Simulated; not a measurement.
# HoAu3, RPBE: a self-consistent calculation at fixed positions

Program: an electronic-structure code (development build), plane waves with its own PAW datasets. The cell is a known structure type with other elements put in, then strained and with its atoms displaced. It was generated, and needn't be a real material.

## Input

Lengths are in Å, energies in eV and positions fractional. Keys for the starting density, mixing and convergence are left out.

```yaml
crystal:
  lattice:
    - [4.171564, -0.013009, 0.006967]
    - [-0.013009, 4.121148, -0.004705]
    - [0.006967, -0.004705, 4.125161]
  atoms:
    - { symbol: Ho, position: [0.95205, 0.969047, 0.962197] }
    - { symbol: Au, position: [0.988124, 0.38686, 0.480796] }
    - { symbol: Au, position: [0.522437, 0.989214, 0.480468] }
    - { symbol: Au, position: [0.546939, 0.495706, 0.944046] }
kpoints:
  mp_grid: { grid: [4, 5, 4], shift: [0.0, 0.0, 0.0] }
magnetization:
  spin_polarized: false
scf:
  occupations: { method: fermi_dirac }
  lower_state_search: "off"
hamiltonian:
  pseudopotentials: { kind: paw }
  xc: rpbe
basis:
  ecutwfc: 420
```

## Result

- Free energy: -50818.4779 eV per cell, -12704.6195 eV per atom (its zero depends on the PAW datasets)
- Energy extrapolated to zero smearing: -50818.1176 eV per cell
- Valence electrons: 78
- k-points at the start of the run: 42
- Spin: not polarised

Electrons near each atom are the smooth valence density's integral over a sphere (radii in Å: Ho 1.40, Au 1.40). The spheres may overlap, only waves up to 11 Å⁻¹ are summed, and the values aren't ionic charges.

| Atom | Electrons |
|---|---|
| Ho 1 | 19.37 |
| Au 2 | 18.13 |
| Au 3 | 18.11 |
| Au 4 | 18.07 |

Long-wave Fourier components of the smooth valence density, as its integral over the cell times exp(-iG·r), in electrons:

| h k l | d, Å | Re | Im |
|---|---|---|---|
| 1 0 0 | 4.171 | 1.68 | 12.3 |
| 0 0 1 | 4.125 | 0.54 | 5.30 |
| 0 1 0 | 4.121 | 4.89 | -5.76 |
| 1 -1 0 | 2.941 | 3.81 | 7.10 |
| 1 0 1 | 2.938 | 0.25 | 3.86 |
| 1 0 -1 | 2.928 | 3.85 | 5.32 |
| 1 1 0 | 2.923 | 3.32 | -3.97 |
| 0 1 -1 | 2.919 | 0.59 | 10.1 |
| 0 1 1 | 2.912 | -2.02 | 7.68 |
| 1 -1 1 | 2.399 | 37.1 | -1.26 |
| 1 -1 -1 | 2.390 | 33.7 | -16.5 |
| 1 1 1 | 2.385 | 32.3 | 16.0 |
| 1 1 -1 | 2.384 | 34.5 | 1.45 |
| 2 0 0 | 2.086 | 29.1 | 0.39 |

This state isn't known to be the ground state.
